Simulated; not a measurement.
# KAs4O6Be, a composed functional: a self-consistent calculation at fixed positions

Program: an electronic-structure code (development build), plane waves with its own PAW datasets. The cell is a known structure type with other elements put in, at an estimated volume. It was generated, and needn't be a real material.

## Input

Lengths are in Å, energies in eV and positions fractional. Keys for the starting density, mixing and convergence are left out.

```yaml
crystal:
  lattice:
    - [4.974349, 0.0, 0.0]
    - [-2.487174, 4.307916, 0.0]
    - [0.0, 0.0, 8.473519]
  atoms:
    - { symbol: K, position: [0.0, 0.0, 0.5] }
    - { symbol: As, position: [0.33333, 0.66667, 0.20796] }
    - { symbol: As, position: [0.66666, 0.33333, 0.20796] }
    - { symbol: As, position: [0.33333, 0.66667, 0.79204] }
    - { symbol: As, position: [0.66667, 0.33334, 0.79204] }
    - { symbol: O, position: [0.5, 0.0, 0.3171] }
    - { symbol: O, position: [0.5, 0.5, 0.3171] }
    - { symbol: O, position: [0.0, 0.5, 0.3171] }
    - { symbol: O, position: [0.0, 0.5, 0.6829] }
    - { symbol: O, position: [0.5, 0.5, 0.6829] }
    - { symbol: O, position: [0.5, 0.0, 0.6829] }
    - { symbol: Be, position: [0.0, 0.0, 0.0] }
kpoints:
  mp_grid: { grid: [4, 4, 2], shift: [0.0, 0.0, 0.5] }
magnetization:
  spin_polarized: false
scf:
  occupations: { method: fermi_dirac }
  lower_state_search: "off"
hamiltonian:
  pseudopotentials: { kind: paw }
  xc:
    exchange: { pbe: { weight: 1.0, kappa: 0.862, mu: 0.1533 } }
    correlation: { pbe: { weight: 1.0, beta: 0.0457 } }
basis:
  ecutwfc: 420
```

## Result

- Free energy: -24307.5834 eV per cell, -2025.6319 eV per atom (its zero depends on the PAW datasets)
- Energy extrapolated to zero smearing: -24307.5203 eV per cell
- Valence electrons: 107
- k-points at the start of the run: 4
- Spin: not polarised

Electrons near each atom are the smooth valence density's integral over a sphere (radii in Å: K 1.40, As 1.40, O 0.95, Be 1.31). The spheres may overlap, only waves up to 11 Å⁻¹ are summed, and the values aren't ionic charges.

| Atom | Electrons |
|---|---|
| K 1 | 7.85 |
| As 2 | 15.99 |
| As 3 | 15.99 |
| As 4 | 15.99 |
| As 5 | 15.99 |
| O 6 | 5.95 |
| O 7 | 5.95 |
| O 8 | 5.95 |
| O 9 | 5.95 |
| O 10 | 5.95 |
| O 11 | 5.95 |
| Be 12 | 1.17 |

Long-wave Fourier components of the smooth valence density, as its integral over the cell times exp(-iG·r), in electrons:

| h k l | d, Å | Re | Im |
|---|---|---|---|
| 0 0 1 | 8.473 | -5.98 | 0.00 |
| 0 1 0 | 4.308 | -26.8 | 0.00 |
| 1 0 0 | 4.308 | -26.8 | 0.00 |
| 1 -1 0 | 4.308 | -26.8 | 0.00 |
| 0 0 2 | 4.237 | -53.4 | 0.00 |
| 0 1 1 | 3.840 | -7.24 | 0.00 |
| 0 1 -1 | 3.840 | -7.24 | 0.00 |
| 1 0 1 | 3.840 | -7.24 | 0.00 |
| 1 0 -1 | 3.840 | -7.24 | 0.00 |
| 1 -1 1 | 3.840 | -7.24 | 0.00 |
| 1 -1 -1 | 3.840 | -7.24 | 0.00 |
| 0 1 2 | 3.021 | 28.5 | 0.00 |
| 0 1 -2 | 3.021 | 28.5 | 0.00 |
| 1 0 2 | 3.021 | 28.5 | 0.00 |

This state isn't known to be the ground state.
